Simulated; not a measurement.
# Ga4Sr4Sn4, PBEsol: a self-consistent calculation at fixed positions

Program: an electronic-structure code (development build), plane waves with its own PAW datasets. The cell is strained, with displaced atoms. It was generated, and needn't be a real material.

## Input

Lengths are in Å, energies in eV and positions fractional. Keys for the starting density, mixing and convergence are left out.

```yaml
crystal:
  lattice:
    - [4.463156, 0.055169, -0.008049]
    - [-2.183801, 3.928829, 0.00087]
    - [-0.033004, -0.014935, 18.507766]
  atoms:
    - { symbol: Ga, position: [0.325413, 0.668994, 0.159412] }
    - { symbol: Ga, position: [0.644068, 0.313293, 0.660086] }
    - { symbol: Ga, position: [0.3168, 0.655852, 0.33631] }
    - { symbol: Ga, position: [0.664055, 0.340176, 0.83701] }
    - { symbol: Sr, position: [0.991465, 0.996497, 0.996529] }
    - { symbol: Sr, position: [0.000929, 0.997404, 0.499187] }
    - { symbol: Sn, position: [0.350843, 0.666544, 0.615979] }
    - { symbol: Sn, position: [0.655399, 0.339655, 0.112409] }
    - { symbol: Sn, position: [0.323279, 0.660474, 0.88426] }
    - { symbol: Sn, position: [0.670251, 0.336514, 0.38167] }
    - { symbol: Sr, position: [0.01361, 0.006691, 0.251279] }
    - { symbol: Sr, position: [0.989924, 0.00986, 0.754602] }
kpoints:
  mp_grid: { grid: [5, 5, 1], shift: [0.0, 0.0, 0.0] }
magnetization:
  spin_polarized: false
scf:
  occupations: { method: methfessel_paxton, width: 0.0114 }
  lower_state_search: "off"
hamiltonian:
  pseudopotentials: { kind: paw }
  xc: pbesol
basis:
  ecutwfc: 420
```

## Result

- Free energy: -52747.3085 eV per cell, -4395.6090 eV per atom (its zero depends on the PAW datasets)
- Energy extrapolated to zero smearing: -52747.3085 eV per cell
- Valence electrons: 148
- k-points at the start of the run: 13
- Spin: not polarised

Electrons near each atom are the smooth valence density's integral over a sphere (radii in Å: Ga 1.40, Sr 1.40, Sn 1.40). The spheres may overlap, only waves up to 11 Å⁻¹ are summed, and the values aren't ionic charges.

| Atom | Electrons |
|---|---|
| Ga 1 | 12.01 |
| Ga 2 | 12.02 |
| Ga 3 | 12.04 |
| Ga 4 | 12.05 |
| Sr 5 | 8.02 |
| Sr 6 | 8.01 |
| Sn 7 | 12.37 |
| Sn 8 | 12.35 |
| Sn 9 | 12.38 |
| Sn 10 | 12.37 |
| Sr 11 | 8.15 |
| Sr 12 | 8.16 |

Long-wave Fourier components of the smooth valence density, as its integral over the cell times exp(-iG·r), in electrons:

| h k l | d, Å | Re | Im |
|---|---|---|---|
| 0 0 1 | 18.508 | 0.65 | 0.22 |
| 0 0 2 | 9.254 | -15.9 | 0.77 |
| 0 0 3 | 6.169 | 0.66 | 0.33 |
| 0 0 4 | 4.627 | -41.3 | -2.99 |
| 0 1 0 | 3.955 | -17.2 | -0.95 |
| 1 0 0 | 3.928 | -17.4 | -1.45 |
| 0 1 -1 | 3.869 | -8.81 | -0.46 |
| 0 1 1 | 3.867 | 7.14 | 1.99 |
| 1 -1 0 | 3.846 | -15.1 | -0.47 |
| 1 0 -1 | 3.845 | 9.38 | 1.92 |
| 1 0 1 | 3.839 | -7.86 | -2.53 |
| 1 -1 -1 | 3.768 | -5.94 | -1.78 |
| 1 -1 1 | 3.764 | 5.74 | 0.69 |
| 0 0 5 | 3.701 | -0.68 | 0.10 |

This state isn't known to be the ground state.
